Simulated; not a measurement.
# TlIn, PBE with spin-orbit coupling: a self-consistent calculation at fixed positions

Program: an electronic-structure code (development build), plane waves with its own PAW datasets. The cell is a known structure type with other elements put in, at an estimated volume. It was generated, and needn't be a real material.

## Input

Lengths are in Å, energies in eV and positions fractional. Keys for the starting density, mixing and convergence are left out.

```yaml
crystal:
  lattice:
    - [1.84178, 3.19005, 0.0]
    - [-1.84178, 3.19005, 0.0]
    - [0.0, -2.1267, 4.487022]
  atoms:
    - { symbol: Tl, position: [0.0, 0.0, 0.0] }
    - { symbol: In, position: [0.5, 0.5, 0.5] }
kpoints:
  mp_grid: { grid: [6, 6, 4], shift: [0.0, 0.0, 0.5] }
magnetization:
  noncollinear: true
  spin_orbit: true
scf:
  occupations: { method: fermi_dirac }
hamiltonian:
  pseudopotentials: { kind: paw_fr }
  xc: pbe
basis:
  ecutwfc: 420
```

## Result

- Free energy: -17079.4974 eV per cell, -8539.7487 eV per atom (its zero depends on the PAW datasets)
- Energy extrapolated to zero smearing: -17079.4755 eV per cell
- Valence electrons: 26
- k-points at the start of the run: 42
- Spin: spinor wavefunctions, with every site's spin moment under 0.01 μB

Electrons near each atom are the smooth valence density's integral over a sphere (radii in Å: Tl 1.40, In 1.40). The spheres may overlap, only waves up to 11 Å⁻¹ are summed, and the values aren't ionic charges.

| Atom | Electrons |
|---|---|
| Tl 1 | 11.36 |
| In 2 | 11.42 |

Long-wave Fourier components of the smooth valence density, as its integral over the cell times exp(-iG·r), in electrons:

| h k l | d, Å | Re | Im |
|---|---|---|---|
| 0 0 1 | 4.487 | -0.32 | 0.00 |
| 0 1 0 | 3.104 | -0.60 | 0.00 |
| 1 0 0 | 3.104 | -0.60 | 0.00 |
| 1 1 -1 | 3.104 | -0.60 | 0.00 |
| 0 1 -1 | 2.883 | 13.9 | 0.00 |
| 1 0 -1 | 2.883 | 13.9 | 0.00 |
| 1 1 0 | 2.883 | 13.9 | 0.00 |
| 1 0 1 | 2.315 | 10.6 | 0.00 |
| 0 1 1 | 2.315 | 10.6 | 0.00 |
| 1 1 -2 | 2.315 | 10.6 | 0.00 |
| 0 0 2 | 2.244 | 10.1 | 0.00 |
| 0 1 -2 | 2.057 | -0.95 | 0.00 |
| 1 0 -2 | 2.057 | -0.95 | 0.00 |
| 1 1 1 | 2.057 | -0.95 | 0.00 |

This state isn't known to be the ground state.
